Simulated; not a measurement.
# IAuCa3, BLYP: a self-consistent calculation at fixed positions

Program: an electronic-structure code (development build), plane waves with its own PAW datasets. The cell is a known structure type with other elements put in, then strained and with its atoms displaced. It was generated, and needn't be a real material.

## Input

Lengths are in Å, energies in eV and positions fractional. Keys for the starting density, mixing and convergence are left out.

```yaml
crystal:
  lattice:
    - [5.362278, 0.079117, 0.014076]
    - [0.079117, 5.397152, -0.017203]
    - [0.014076, -0.017203, 5.300834]
  atoms:
    - { symbol: I, position: [0.487947, 0.547144, 0.504758] }
    - { symbol: Au, position: [0.999745, 0.014509, 0.004142] }
    - { symbol: Ca, position: [0.963173, 0.521651, 0.535114] }
    - { symbol: Ca, position: [0.487135, 0.022255, 0.457352] }
    - { symbol: Ca, position: [0.499693, 0.509372, 0.014355] }
kpoints:
  mp_grid: { grid: [4, 4, 4], shift: [0.0, 0.0, 0.0] }
magnetization:
  spin_polarized: false
scf:
  occupations: { method: fermi_dirac }
  lower_state_search: "off"
hamiltonian:
  pseudopotentials: { kind: paw }
  xc: blyp
basis:
  ecutwfc: 420
```

## Result

- Free energy: -26173.7230 eV per cell, -5234.7446 eV per atom (its zero depends on the PAW datasets)
- Energy extrapolated to zero smearing: -26173.5951 eV per cell
- Valence electrons: 66
- k-points at the start of the run: 36
- Spin: not polarised

Electrons near each atom are the smooth valence density's integral over a sphere (radii in Å: I 1.40, Au 1.40, Ca 1.40). The spheres may overlap, only waves up to 11 Å⁻¹ are summed, and the values aren't ionic charges.

| Atom | Electrons |
|---|---|
| I 1 | 15.57 |
| Au 2 | 17.64 |
| Ca 3 | 8.65 |
| Ca 4 | 8.63 |
| Ca 5 | 8.66 |

Long-wave Fourier components of the smooth valence density, as its integral over the cell times exp(-iG·r), in electrons:

| h k l | d, Å | Re | Im |
|---|---|---|---|
| 0 1 0 | 5.395 | -5.13 | 3.07 |
| 1 0 0 | 5.361 | -5.80 | 0.14 |
| 0 0 1 | 5.301 | -5.16 | -1.10 |
| 1 1 0 | 3.860 | 19.2 | -4.58 |
| 0 1 -1 | 3.794 | 19.4 | -1.11 |
| 1 0 1 | 3.779 | 18.9 | 2.95 |
| 0 1 1 | 3.769 | 18.3 | -7.61 |
| 1 0 -1 | 3.759 | 19.8 | -3.10 |
| 1 -1 0 | 3.748 | 19.0 | 2.20 |
| 1 1 -1 | 3.122 | 18.6 | 1.40 |
| 1 1 1 | 3.119 | 19.0 | 0.86 |
| 1 -1 1 | 3.072 | 18.6 | 0.68 |
| 1 -1 -1 | 3.048 | 18.3 | 1.14 |
| 0 2 0 | 2.698 | 33.0 | -10.4 |

This state isn't known to be the ground state.
